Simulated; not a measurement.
# Sm4Zr4Si4, r2SCAN: a self-consistent calculation at fixed positions

Program: an electronic-structure code (development build), plane waves with its own PAW datasets. The cell is a known structure type with other elements put in, at an estimated volume. It was generated, and needn't be a real material.

## Input

Lengths are in Å, energies in eV and positions fractional. Keys for the starting density, mixing and convergence are left out.

```yaml
crystal:
  lattice:
    - [7.09826, 0.0, 0.0]
    - [0.0, 4.355078, 0.0]
    - [0.0, 0.0, 7.682109]
  atoms:
    - { symbol: Sm, position: [0.0096, 0.25, 0.6917] }
    - { symbol: Sm, position: [0.4904, 0.75, 0.1917] }
    - { symbol: Sm, position: [0.5096, 0.25, 0.8083] }
    - { symbol: Sm, position: [0.9904, 0.75, 0.3083] }
    - { symbol: Zr, position: [0.1598, 0.25, 0.068] }
    - { symbol: Zr, position: [0.3402, 0.75, 0.568] }
    - { symbol: Zr, position: [0.6598, 0.25, 0.432] }
    - { symbol: Zr, position: [0.8402, 0.75, 0.932] }
    - { symbol: Si, position: [0.2742, 0.25, 0.3275] }
    - { symbol: Si, position: [0.2258, 0.75, 0.8275] }
    - { symbol: Si, position: [0.7742, 0.25, 0.1725] }
    - { symbol: Si, position: [0.7258, 0.75, 0.6725] }
kpoints:
  mp_grid: { grid: [3, 4, 3], shift: [0.0, 0.5, 0.0] }
magnetization:
  spin_polarized: false
scf:
  occupations: { method: fermi_dirac, width: 0.0851 }
  lower_state_search: standard
hamiltonian:
  pseudopotentials: { kind: paw }
  xc: r2scan
basis:
  ecutwfc: 500
```

## Result

- Free energy: -52346.0206 eV per cell, -4362.1684 eV per atom (its zero depends on the PAW datasets)
- Energy extrapolated to zero smearing: -52345.7607 eV per cell
- Valence electrons: 128
- k-points at the start of the run: 8
- Spin: not polarised

Electrons near each atom are the smooth valence density's integral over a sphere (radii in Å: Sm 1.40, Zr 1.40, Si 1.40). The spheres may overlap, only waves up to 11 Å⁻¹ are summed, and the values aren't ionic charges.

| Atom | Electrons |
|---|---|
| Sm 1 | 13.94 |
| Sm 2 | 13.94 |
| Sm 3 | 13.94 |
| Sm 4 | 13.94 |
| Zr 5 | 10.51 |
| Zr 6 | 10.51 |
| Zr 7 | 10.51 |
| Zr 8 | 10.51 |
| Si 9 | 3.99 |
| Si 10 | 3.99 |
| Si 11 | 3.99 |
| Si 12 | 3.99 |

Long-wave Fourier components of the smooth valence density, as its integral over the cell times exp(-iG·r), in electrons:

| h k l | d, Å | Re | Im |
|---|---|---|---|
| 1 0 1 | 5.213 | 0.85 | 0.00 |
| 1 0 -1 | 5.213 | 0.85 | 0.00 |
| 0 0 2 | 3.841 | -16.6 | 0.00 |
| 0 1 1 | 3.789 | 20.0 | 0.00 |
| 0 1 -1 | 3.789 | -20.0 | 0.00 |
| 2 0 0 | 3.549 | 21.4 | 0.00 |
| 1 0 2 | 3.378 | -13.9 | 0.00 |
| 1 0 -2 | 3.378 | 13.9 | 0.00 |
| 1 1 1 | 3.342 | -17.0 | 0.00 |
| 1 1 -1 | 3.342 | -17.0 | 0.00 |
| 1 -1 1 | 3.342 | 17.0 | 0.00 |
| 1 -1 -1 | 3.342 | 17.0 | 0.00 |
| 2 0 1 | 3.222 | -4.10 | 0.00 |
| 2 0 -1 | 3.222 | 4.10 | 0.00 |

This state isn't known to be the ground state.
